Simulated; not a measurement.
# F6AuZn, a composed functional: a self-consistent calculation at fixed positions

Program: an electronic-structure code (development build), plane waves with its own PAW datasets. The cell is a known structure type with other elements put in, at an estimated volume, with no exact symmetry. It was generated, and needn't be a real material.

## Input

Lengths are in Å, energies in eV and positions fractional. Keys for the starting density, mixing and convergence are left out.

```yaml
crystal:
  lattice:
    - [2.40820355, 4.36146454, 0.01122222]
    - [-2.37141645, 4.34022586, 0.04860971]
    - [-0.04672889, -2.86871789, 4.47190949]
  atoms:
    - { symbol: F, position: [0.276891, 0.587062, 0.757398] }
    - { symbol: F, position: [0.902383, 0.232597, 0.763606] }
    - { symbol: F, position: [0.580869, 0.879585, 0.746626] }
    - { symbol: F, position: [0.723685, 0.435547, 0.252672] }
    - { symbol: F, position: [0.105691, 0.761616, 0.220125] }
    - { symbol: F, position: [0.427445, 0.056775, 0.200413] }
    - { symbol: Au, position: [0.978019, 0.055433, 0.050387] }
    - { symbol: Zn, position: [0.52655, 0.495926, 0.545582] }
kpoints:
  mp_grid: { grid: [3, 3, 2], shift: [0, 0, 0] }
magnetization:
  spin_polarized: false
scf:
  occupations: { method: fermi_dirac, width: 0.0378 }
hamiltonian:
  pseudopotentials: { kind: paw }
  xc: { exchange: pbe, correlation: pbe, exx: { coeff: 0.214 } }
basis:
  ecutwfc: 420
```

## Result

The hybrid ran on the mesh above. Its free energy and density were then corrected to a 5×5×4 mesh, by adding the change that a PBE run showed between the two meshes.

- Free energy: -21308.6607 eV per cell, -2663.5826 eV per atom (its zero depends on the PAW datasets)
- Valence electrons: 73
- k-points at the start of the run: 10
- Spin: not polarised

Electrons near each atom are the smooth valence density's integral over a sphere (radii in Å: F 0.96, Au 1.40, Zn 1.40). The spheres may overlap, only waves up to 11 Å⁻¹ are summed, and the values aren't ionic charges.

| Atom | Electrons |
|---|---|
| F 1 | 6.74 |
| F 2 | 6.84 |
| F 3 | 6.75 |
| F 4 | 6.84 |
| F 5 | 6.89 |
| F 6 | 6.71 |
| Au 7 | 18.92 |
| Zn 8 | 12.46 |

Long-wave Fourier components of the smooth valence density, as its integral over the cell times exp(-iG·r), in electrons:

| h k l | d, Å | Re | Im |
|---|---|---|---|
| 0 0 1 | 4.491 | 8.19 | -1.23 |
| 1 1 -1 | 4.123 | 3.89 | 0.11 |
| 0 1 0 | 4.010 | 4.07 | -2.05 |
| 1 0 0 | 4.006 | 1.21 | 3.45 |
| 1 1 0 | 3.678 | 25.1 | -6.64 |
| 1 0 -1 | 3.578 | 21.0 | 5.06 |
| 0 1 -1 | 3.516 | 22.8 | 2.80 |
| 0 1 1 | 2.648 | 17.0 | -8.63 |
| 1 1 -2 | 2.645 | 11.4 | 7.02 |
| 1 0 1 | 2.620 | 16.1 | -6.52 |
| 2 1 -1 | 2.489 | 6.74 | 2.52 |
| 1 2 -1 | 2.470 | -2.18 | -1.59 |
| 1 -1 0 | 2.389 | 2.99 | 3.95 |
| 1 1 1 | 2.305 | 0.63 | -0.49 |

This state isn't known to be the ground state.
